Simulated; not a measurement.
# Hg2Se4Co4, PBE: a self-consistent calculation at fixed positions

Program: an electronic-structure code (development build), plane waves with its own PAW datasets. The cell is a crystal's, with a point defect. It was generated, and needn't be a real material.

## Input

Lengths are in Å, energies in eV and positions fractional. Keys for the starting density, mixing and convergence are left out.

```yaml
crystal:
  lattice:
    - [0.021622, 7.784024, -0.026496]
    - [3.87043, 0.010811, -0.002211]
    - [1.944498, 1.974648, -6.777923]
  atoms:
    - { symbol: Hg, position: [0.985768, 0.99169, 0.011345] }
    - { symbol: Hg, position: [0.499248, 0.965377, 0.009282] }
    - { symbol: Se, position: [0.160909, 0.338675, 0.275603] }
    - { symbol: Co, position: [0.670724, 0.36619, 0.322946], spin: 3.0 }
    - { symbol: Se, position: [0.328034, 0.686881, 0.709516] }
    - { symbol: Se, position: [0.852258, 0.629456, 0.672222] }
    - { symbol: Se, position: [0.370202, 0.235488, 0.511642] }
    - { symbol: Co, position: [0.883131, 0.255969, 0.495973], spin: 3.0 }
    - { symbol: Co, position: [0.121604, 0.710731, 0.528248], spin: -3.0 }
    - { symbol: Co, position: [0.630118, 0.706454, 0.523102], spin: -3.0 }
kpoints:
  mp_grid: { grid: [3, 5, 3], shift: [0.0, 0.0, 0.5] }
magnetization:
  spin_polarized: true
scf:
  occupations: { method: cold, width: 0.1065 }
hamiltonian:
  pseudopotentials: { kind: paw }
  xc: pbe
basis:
  ecutwfc: 420
```

## Result

- Free energy: -70003.2607 eV per cell, -7000.3261 eV per atom (its zero depends on the PAW datasets)
- Energy extrapolated to zero smearing: -70003.2601 eV per cell
- Valence electrons: 172
- k-points at the start of the run: 23
- Spin: collinear
- Total spin moment of the cell: about 2.8 μB

Electrons near each atom are the smooth valence density's integral over a sphere (radii in Å: Hg 1.40, Se 1.40, Co 1.39). The spheres may overlap, only waves up to 11 Å⁻¹ are summed, and the values aren't ionic charges. The spin moments are the program's own, from other spheres that don't overlap.

| Atom | Electrons | Spin moment, μB |
|---|---|---|
| Hg 1 | 18.47 | 0.01 |
| Hg 2 | 18.48 | 0.00 |
| Se 3 | 15.04 | -0.03 |
| Co 4 | 16.53 | 1.79 |
| Se 5 | 15.35 | -0.01 |
| Se 6 | 15.64 | -0.01 |
| Se 7 | 15.34 | -0.01 |
| Co 8 | 17.05 | 0.58 |
| Co 9 | 17.06 | -0.88 |
| Co 10 | 16.85 | 1.43 |

Long-wave Fourier components of the smooth valence density, as its integral over the cell times exp(-iG·r), in electrons:

| h k l | d, Å | Re | Im |
|---|---|---|---|
| 1 0 0 | 7.467 | 4.49 | 2.49 |
| 0 0 1 | 6.770 | -45.6 | 1.79 |
| 1 0 1 | 5.915 | 1.03 | -6.18 |
| 1 0 -1 | 4.432 | -6.34 | -5.19 |
| 2 0 1 | 3.747 | -1.23 | 3.38 |
| 2 0 0 | 3.734 | 6.33 | 0.26 |
| 0 1 1 | 3.722 | 3.81 | 2.38 |
| 0 1 0 | 3.720 | -6.45 | 4.22 |
| 1 0 2 | 3.474 | -4.52 | 2.86 |
| 1 1 1 | 3.447 | -2.02 | 4.22 |
| 1 -1 0 | 3.431 | -5.58 | -1.14 |
| 0 0 2 | 3.385 | 41.5 | -14.0 |
| 1 1 0 | 3.237 | 0.68 | -9.24 |
| 1 -1 -1 | 3.227 | 1.50 | 16.1 |

This state isn't known to be the ground state.
